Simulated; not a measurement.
# Na2O4Rh2, PBE: a self-consistent calculation at fixed positions

Program: an electronic-structure code (development build), plane waves with its own PAW datasets. The cell is strained, with displaced atoms. It was generated, and needn't be a real material.

## Input

Lengths are in Å, energies in eV and positions fractional. Keys for the starting density, mixing and convergence are left out.

```yaml
crystal:
  lattice:
    - [5.008689, 2.895897, 0.018134]
    - [-1.587549, 2.753845, 0.036813]
    - [-0.056615, -1.797541, 4.977033]
  atoms:
    - { symbol: Na, position: [0.006166, 0.02597, 0.013378] }
    - { symbol: Na, position: [0.498408, 0.54562, 0.992276] }
    - { symbol: O, position: [0.142577, 0.336577, 0.6962] }
    - { symbol: O, position: [0.614521, 0.814539, 0.633972] }
    - { symbol: O, position: [0.383179, 0.147697, 0.318801] }
    - { symbol: O, position: [0.88247, 0.683293, 0.323526] }
    - { symbol: Rh, position: [0.261804, 0.711568, 0.467306] }
    - { symbol: Rh, position: [0.735786, 0.192641, 0.448756] }
kpoints:
  mp_grid: { grid: [3, 6, 4], shift: [0.0, 0.0, 0.0] }
magnetization:
  spin_polarized: false
scf:
  occupations: { method: fermi_dirac }
  lower_state_search: "off"
hamiltonian:
  pseudopotentials: { kind: paw }
  xc: pbe
basis:
  ecutwfc: 420
```

## Result

- Free energy: -18045.4292 eV per cell, -2255.6787 eV per atom (its zero depends on the PAW datasets)
- Energy extrapolated to zero smearing: -18045.4175 eV per cell
- Valence electrons: 76
- k-points at the start of the run: 38
- Spin: not polarised

Electrons near each atom are the smooth valence density's integral over a sphere (radii in Å: Na 1.40, O 0.95, Rh 1.40). The spheres may overlap, only waves up to 11 Å⁻¹ are summed, and the values aren't ionic charges.

| Atom | Electrons |
|---|---|
| Na 1 | 8.39 |
| Na 2 | 8.42 |
| O 3 | 5.56 |
| O 4 | 5.68 |
| O 5 | 5.76 |
| O 6 | 5.75 |
| Rh 7 | 16.68 |
| Rh 8 | 16.87 |

Long-wave Fourier components of the smooth valence density, as the integral over the cell of the density times exp(-iG·r), in electrons:

| h k l | d, Å | Re | Im |
|---|---|---|---|
| 1 0 0 | 5.688 | -3.07 | -1.11 |
| 0 0 1 | 4.997 | -21.6 | -8.16 |
| 1 0 -1 | 4.150 | 0.71 | -0.80 |
| 1 0 1 | 3.454 | 5.63 | -1.17 |
| 0 1 0 | 3.050 | 1.68 | 2.00 |
| 0 1 -1 | 3.008 | -1.36 | 1.56 |
| 2 0 0 | 2.844 | -6.68 | -0.59 |
| 1 -1 0 | 2.746 | -2.02 | 8.15 |
| 1 1 -1 | 2.728 | -3.99 | -3.78 |
| 2 0 -1 | 2.693 | 16.7 | -3.21 |
| 1 1 0 | 2.633 | 14.7 | 2.87 |
| 1 -1 1 | 2.595 | 15.3 | 2.21 |
| 0 0 2 | 2.499 | 18.7 | 8.08 |
| 1 0 -2 | 2.460 | -1.45 | 1.65 |

This state isn't known to be the ground state.
